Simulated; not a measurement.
# DyNi3B, r2SCAN: a self-consistent calculation at fixed positions

Program: an electronic-structure code (development build), plane waves with its own PAW datasets. The cell is a known structure type with other elements put in, at an estimated volume. It was generated, and needn't be a real material.

## Input

Lengths are in Å, energies in eV and positions fractional. Keys for the starting density, mixing and convergence are left out.

```yaml
crystal:
  lattice:
    - [3.950747, 0.0, 0.0]
    - [0.0, 3.950747, 0.0]
    - [0.0, 0.0, 3.950747]
  atoms:
    - { symbol: Dy, position: [0.0, 0.0, 0.0] }
    - { symbol: Ni, position: [0.0, 0.5, 0.5] }
    - { symbol: Ni, position: [0.5, 0.0, 0.5] }
    - { symbol: Ni, position: [0.5, 0.5, 0.0] }
    - { symbol: B, position: [0.5, 0.5, 0.5] }
kpoints:
  mp_grid: { grid: [5, 5, 5], shift: [0.0, 0.0, 0.0] }
magnetization:
  spin_polarized: false
scf:
  occupations: { method: methfessel_paxton, width: 0.0236 }
  lower_state_search: "off"
hamiltonian:
  pseudopotentials: { kind: paw }
  xc: r2scan
basis:
  ecutwfc: 500
```

## Result

- Free energy: -28306.4713 eV per cell, -5661.2943 eV per atom (its zero depends on the PAW datasets)
- Energy extrapolated to zero smearing: -28306.4706 eV per cell
- Valence electrons: 77
- k-points at the start of the run: 10
- Spin: not polarised

Electrons near each atom are the smooth valence density's integral over a sphere (radii in Å: Dy 1.40, Ni 1.38, B 1.15). The spheres may overlap, only waves up to 11 Å⁻¹ are summed, and the values aren't ionic charges.

| Atom | Electrons |
|---|---|
| Dy 1 | 18.01 |
| Ni 2 | 18.00 |
| Ni 3 | 18.00 |
| Ni 4 | 18.00 |
| B 5 | 3.33 |

Long-wave Fourier components of the smooth valence density, as its integral over the cell times exp(-iG·r), in electrons:

| h k l | d, Å | Re | Im |
|---|---|---|---|
| 0 0 1 | 3.951 | -2.21 | 0.00 |
| 0 1 0 | 3.951 | -2.21 | 0.00 |
| 1 0 0 | 3.951 | -2.21 | 0.00 |
| 0 1 1 | 2.794 | 0.03 | 0.00 |
| 0 1 -1 | 2.794 | 0.03 | 0.00 |
| 1 0 1 | 2.794 | 0.03 | 0.00 |
| 1 0 -1 | 2.794 | 0.03 | 0.00 |
| 1 1 0 | 2.794 | 0.03 | 0.00 |
| 1 -1 0 | 2.794 | 0.03 | 0.00 |
| 1 1 1 | 2.281 | 44.0 | 0.00 |
| 1 1 -1 | 2.281 | 44.0 | 0.00 |
| 1 -1 1 | 2.281 | 44.0 | 0.00 |
| 1 -1 -1 | 2.281 | 44.0 | 0.00 |
| 0 0 2 | 1.975 | 40.0 | 0.00 |

A later search on this cell and these settings reached a state 135 meV per atom lower, so the state above isn't the ground state.
